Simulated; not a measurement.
# TmTe, PBE: a self-consistent calculation at fixed positions

Program: an electronic-structure code (development build), plane waves with its own PAW datasets. The cell matches entry 1540127 of the Crystallography Open Database, at 1.215 times its volume per atom.

## Input

Lengths are in Å, energies in eV and positions fractional. Keys for the starting density, mixing and convergence are left out.

```yaml
crystal:
  lattice:
    - [0.0, 3.227586, 3.227586]
    - [3.227586, 0.0, 3.227586]
    - [3.227586, 3.227586, 0.0]
  atoms:
    - { symbol: Tm, position: [0.5, 0.5, 0.5] }
    - { symbol: Te, position: [0.0, 0.0, 0.0] }
kpoints:
  mp_grid: { grid: [5, 5, 5], shift: [0.0, 0.0, 0.0] }
magnetization:
  spin_polarized: false
scf:
  occupations: { method: cold, width: 0.0229 }
  lower_state_search: "off"
hamiltonian:
  pseudopotentials: { kind: paw }
  xc: pbe
basis:
  ecutwfc: 420
```

## Result

- Free energy: -19894.1947 eV per cell, -9947.0973 eV per atom (its zero depends on the PAW datasets)
- Energy extrapolated to zero smearing: -19894.1958 eV per cell
- Valence electrons: 39
- k-points at the start of the run: 10
- Spin: not polarised

Electrons near each atom are the smooth valence density's integral over a sphere (radii in Å: Tm 1.40, Te 1.40). The spheres may overlap, only waves up to 11 Å⁻¹ are summed, and the values aren't ionic charges.

| Atom | Electrons |
|---|---|
| Tm 1 | 20.76 |
| Te 2 | 14.25 |

Long-wave Fourier components of the smooth valence density, as its integral over the cell times exp(-iG·r), in electrons:

| h k l | d, Å | Re | Im |
|---|---|---|---|
| 0 0 1 | 3.727 | -6.44 | 0.00 |
| 0 1 0 | 3.727 | -6.44 | 0.00 |
| 1 0 0 | 3.727 | -6.44 | 0.00 |
| 1 1 1 | 3.727 | -6.44 | 0.00 |
| 0 1 1 | 3.228 | 26.5 | 0.00 |
| 1 0 1 | 3.228 | 26.5 | 0.00 |
| 1 1 0 | 3.228 | 26.5 | 0.00 |
| 0 1 -1 | 2.282 | 20.2 | 0.00 |
| 1 0 -1 | 2.282 | 20.2 | 0.00 |
| 1 1 2 | 2.282 | 20.2 | 0.00 |
| 1 2 1 | 2.282 | 20.2 | 0.00 |
| 1 -1 0 | 2.282 | 20.2 | 0.00 |
| 2 1 1 | 2.282 | 20.2 | 0.00 |
| 0 1 2 | 1.946 | -5.76 | 0.00 |

This state isn't known to be the ground state.
